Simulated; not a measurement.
# ErRh3B2, PBE: a self-consistent calculation at fixed positions

Program: an electronic-structure code (development build), plane waves with its own PAW datasets. The cell is strained, with displaced atoms. It was generated, and needn't be a real material.

## Input

Lengths are in Å, energies in eV and positions fractional. Keys for the starting density, mixing and convergence are left out.

```yaml
crystal:
  lattice:
    - [2.72606, 4.722752, 0.006407]
    - [2.748228, -4.735593, -0.000151]
    - [0.015715, -0.002241, -3.168865]
  atoms:
    - { symbol: Er, position: [0.004075, 0.997965, 0.988977] }
    - { symbol: Rh, position: [0.496681, 0.494719, 0.494552] }
    - { symbol: Rh, position: [0.504559, 0.004176, 0.508255] }
    - { symbol: Rh, position: [0.0134, 0.514907, 0.490737] }
    - { symbol: B, position: [0.349598, 0.675233, 0.982765] }
    - { symbol: B, position: [0.665146, 0.331124, 0.997595] }
kpoints:
  mp_grid: { grid: [4, 4, 6], shift: [0.0, 0.5, 0.5] }
magnetization:
  spin_polarized: true
scf:
  occupations: { method: fermi_dirac }
hamiltonian:
  pseudopotentials: { kind: paw }
  xc: pbe
basis:
  ecutwfc: 420
```

## Result

- Free energy: -31611.7277 eV per cell, -5268.6213 eV per atom (its zero depends on the PAW datasets)
- Energy extrapolated to zero smearing: -31611.6393 eV per cell
- Valence electrons: 79
- k-points at the start of the run: 48
- Spin: collinear
- Total spin moment of the cell: about 2.6 μB

Electrons near each atom are the smooth valence density's integral over a sphere (radii in Å: Er 1.40, Rh 1.40, B 1.15). The spheres may overlap, only waves up to 11 Å⁻¹ are summed, and the values aren't ionic charges. The spin moments are the program's own, from other spheres that don't overlap.

| Atom | Electrons | Spin moment, μB |
|---|---|---|
| Er 1 | 19.93 | 2.61 |
| Rh 2 | 16.56 | 0.01 |
| Rh 3 | 16.57 | 0.01 |
| Rh 4 | 16.50 | 0.01 |
| B 5 | 2.93 | 0.00 |
| B 6 | 2.88 | 0.00 |

Long-wave Fourier components of the smooth valence density, as its integral over the cell times exp(-iG·r), in electrons:

| h k l | d, Å | Re | Im |
|---|---|---|---|
| 0 1 0 | 4.747 | 2.14 | 0.75 |
| 1 -1 0 | 4.729 | 2.02 | -0.91 |
| 1 0 0 | 4.728 | 1.70 | -1.42 |
| 0 0 1 | 3.169 | -15.6 | 0.78 |
| 1 -2 0 | 2.738 | 5.78 | 0.51 |
| 1 1 0 | 2.737 | 5.98 | 2.50 |
| 2 -1 0 | 2.727 | 5.78 | -0.68 |
| 0 1 1 | 2.641 | 21.6 | 2.09 |
| 1 0 1 | 2.635 | 21.5 | 0.55 |
| 1 -1 -1 | 2.634 | 21.6 | -0.87 |
| 1 -1 1 | 2.631 | 21.5 | 0.28 |
| 0 1 -1 | 2.631 | 21.6 | -2.37 |
| 1 0 -1 | 2.629 | 21.4 | 0.34 |
| 0 2 0 | 2.374 | 36.2 | -1.12 |

This state isn't known to be the ground state. An open f shell has many self-consistent states, and a run often ends in a higher one.
